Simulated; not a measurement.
# S2Mg2, PBE: a self-consistent calculation at fixed positions

Program: an electronic-structure code (development build), plane waves with its own PAW datasets. The cell is strained, with displaced atoms. It was generated, and needn't be a real material.

## Input

Lengths are in Å, energies in eV and positions fractional. Keys for the starting density, mixing and convergence are left out.

```yaml
crystal:
  lattice:
    - [-5.30063, 2.662196, 2.721165]
    - [2.63193, 0.037938, 2.646456]
    - [2.661008, 2.674723, 0.00886]
  atoms:
    - { symbol: S, position: [0.265578, 0.742344, 0.780088] }
    - { symbol: S, position: [0.739275, 0.22389, 0.289534] }
    - { symbol: Mg, position: [0.994147, 0.033002, 0.98534] }
    - { symbol: Mg, position: [0.491194, 0.48889, 0.528256] }
kpoints:
  mp_grid: { grid: [3, 6, 6], shift: [0.5, 0.0, 0.0] }
magnetization:
  spin_polarized: false
scf:
  occupations: { method: fermi_dirac }
  lower_state_search: "off"
hamiltonian:
  pseudopotentials: { kind: paw }
  xc: pbe
basis:
  ecutwfc: 420
```

## Result

- Free energy: -5657.3530 eV per cell, -1414.3383 eV per atom (its zero depends on the PAW datasets)
- Energy extrapolated to zero smearing: -5657.3530 eV per cell
- Valence electrons: 32
- k-points at the start of the run: 56
- Spin: not polarised

Electrons near each atom are the smooth valence density's integral over a sphere (radii in Å: S 1.32, Mg 1.40). The spheres may overlap, only waves up to 11 Å⁻¹ are summed, and the values aren't ionic charges.

| Atom | Electrons |
|---|---|
| S 1 | 5.43 |
| S 2 | 5.42 |
| Mg 3 | 8.83 |
| Mg 4 | 8.97 |

Long-wave Fourier components of the smooth valence density, as its integral over the cell times exp(-iG·r), in electrons:

| h k l | d, Å | Re | Im |
|---|---|---|---|
| 1 0 0 | 6.182 | -0.85 | -0.14 |
| 0 0 1 | 3.204 | -0.13 | 2.00 |
| 1 -1 -1 | 3.200 | 0.32 | -0.05 |
| 0 1 0 | 3.179 | 0.18 | -1.96 |
| 2 0 0 | 3.091 | 8.60 | 1.52 |
| 0 1 1 | 3.085 | 8.55 | -0.95 |
| 1 0 -1 | 3.072 | 8.57 | 0.09 |
| 1 -1 0 | 3.027 | 8.52 | 2.33 |
| 1 1 0 | 2.662 | 17.4 | 0.07 |
| 1 0 1 | 2.662 | 17.3 | -0.92 |
| 2 -1 -1 | 2.648 | 17.1 | 3.04 |
| 1 1 1 | 2.463 | 0.35 | -0.21 |
| 2 0 -1 | 2.448 | 0.91 | -1.84 |
| 2 -1 0 | 2.414 | 0.08 | 1.48 |

This state isn't known to be the ground state.
